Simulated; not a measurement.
# Si2Pd2Th, r2SCAN: a self-consistent calculation at fixed positions

Program: an electronic-structure code (development build), plane waves with its own PAW datasets. The cell is a known structure type with other elements put in, at an estimated volume. It was generated, and needn't be a real material.

## Input

Lengths are in Å, energies in eV and positions fractional. Keys for the starting density, mixing and convergence are left out.

```yaml
crystal:
  lattice:
    - [0.0, 4.284466, 0.0]
    - [4.284466, 0.0, 0.0]
    - [2.142233, 2.142233, -4.925963]
  atoms:
    - { symbol: Si, position: [0.375, 0.375, 0.25] }
    - { symbol: Si, position: [0.625, 0.625, 0.75] }
    - { symbol: Pd, position: [0.75, 0.25, 0.5] }
    - { symbol: Pd, position: [0.25, 0.75, 0.5] }
    - { symbol: Th, position: [0.0, 0.0, 0.0] }
kpoints:
  mp_grid: { grid: [5, 5, 4], shift: [0.0, 0.0, 0.0] }
magnetization:
  spin_polarized: false
scf:
  occupations: { method: fermi_dirac, width: 0.047 }
  lower_state_search: "off"
hamiltonian:
  pseudopotentials: { kind: paw }
  xc: r2scan
basis:
  ecutwfc: 500
```

## Result

- Free energy: -28498.9406 eV per cell, -5699.7881 eV per atom (its zero depends on the PAW datasets)
- Energy extrapolated to zero smearing: -28498.9330 eV per cell
- Valence electrons: 56
- k-points at the start of the run: 33
- Spin: not polarised

Electrons near each atom are the smooth valence density's integral over a sphere (radii in Å: Si 1.40, Pd 1.40, Th 1.40). The spheres may overlap, only waves up to 11 Å⁻¹ are summed, and the values aren't ionic charges.

| Atom | Electrons |
|---|---|
| Si 1 | 3.64 |
| Si 2 | 3.64 |
| Pd 3 | 17.60 |
| Pd 4 | 17.60 |
| Th 5 | 8.44 |

Long-wave Fourier components of the smooth valence density, as its integral over the cell times exp(-iG·r), in electrons:

| h k l | d, Å | Re | Im |
|---|---|---|---|
| 0 0 1 | 4.926 | -22.8 | 0.00 |
| 0 1 0 | 3.929 | 3.14 | 0.00 |
| 0 1 1 | 3.929 | 3.14 | 0.00 |
| 1 0 0 | 3.929 | 3.14 | 0.00 |
| 1 0 1 | 3.929 | 3.14 | 0.00 |
| 1 1 1 | 3.030 | -17.6 | 0.00 |
| 1 -1 0 | 3.030 | -17.6 | 0.00 |
| 0 1 2 | 2.606 | 3.55 | 0.00 |
| 0 1 -1 | 2.606 | 3.55 | 0.00 |
| 1 0 2 | 2.606 | 3.55 | 0.00 |
| 1 0 -1 | 2.606 | 3.55 | 0.00 |
| 1 1 0 | 2.581 | 23.0 | 0.00 |
| 1 1 2 | 2.581 | 23.0 | 0.00 |
| 1 -1 1 | 2.581 | 23.0 | 0.00 |

This state isn't known to be the ground state.
